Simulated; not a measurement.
# Ga2I2, a composed functional: a self-consistent calculation at fixed positions

Program: an electronic-structure code (development build), plane waves with its own PAW datasets. The cell is a known structure type with other elements put in, then strained and with its atoms displaced. It was generated, and needn't be a real material.

## Input

Lengths are in Å, energies in eV and positions fractional. Keys for the starting density, mixing and convergence are left out.

```yaml
crystal:
  lattice:
    - [4.375896, -0.016872, -0.062906]
    - [2.211735, -6.155786, -0.231591]
    - [0.07209, -0.162682, -5.100974]
  atoms:
    - { symbol: Ga, position: [0.388464, 0.203004, 0.746337] }
    - { symbol: Ga, position: [0.601351, 0.794979, 0.251981] }
    - { symbol: I, position: [0.140139, 0.736488, 0.757269] }
    - { symbol: I, position: [0.866619, 0.269012, 0.240632] }
kpoints:
  mp_grid: { grid: [5, 3, 4], shift: [0.5, 0.0, 0.5] }
magnetization:
  spin_polarized: false
scf:
  occupations: { method: fermi_dirac }
  lower_state_search: "off"
hamiltonian:
  pseudopotentials: { kind: paw }
  xc: { exchange: rpbe, correlation: vwn5 }
basis:
  ecutwfc: 420
```

## Result

- Free energy: -22815.9651 eV per cell, -5703.9913 eV per atom (its zero depends on the PAW datasets)
- Energy extrapolated to zero smearing: -22815.9651 eV per cell
- Valence electrons: 60
- k-points at the start of the run: 30
- Spin: not polarised

Electrons near each atom are the smooth valence density's integral over a sphere (radii in Å: Ga 1.40, I 1.40). The spheres may overlap, only waves up to 11 Å⁻¹ are summed, and the values aren't ionic charges.

| Atom | Electrons |
|---|---|
| Ga 1 | 11.51 |
| Ga 2 | 11.52 |
| I 3 | 15.13 |
| I 4 | 15.14 |

Long-wave Fourier components of the smooth valence density, as the integral over the cell of the density times exp(-iG·r), in electrons:

| h k l | d, Å | Re | Im |
|---|---|---|---|
| 0 1 0 | 6.138 | 3.58 | 0.09 |
| 0 0 1 | 5.091 | 1.07 | 0.01 |
| 1 1 0 | 4.129 | 0.47 | -1.32 |
| 1 0 0 | 4.112 | 0.28 | -0.87 |
| 0 1 1 | 4.048 | -5.51 | 0.50 |
| 0 1 -1 | 3.801 | 4.57 | -0.59 |
| 1 1 1 | 3.285 | -25.7 | 0.03 |
| 1 0 1 | 3.207 | 28.8 | 0.19 |
| 1 0 -1 | 3.192 | -26.7 | 0.13 |
| 1 1 -1 | 3.134 | 26.9 | -0.37 |
| 0 2 0 | 3.069 | -35.5 | 0.51 |
| 1 2 0 | 2.998 | -10.3 | 1.15 |
| 1 -1 0 | 2.979 | -9.87 | 0.24 |
| 0 2 1 | 2.706 | 12.4 | 0.09 |

This state isn't known to be the ground state.
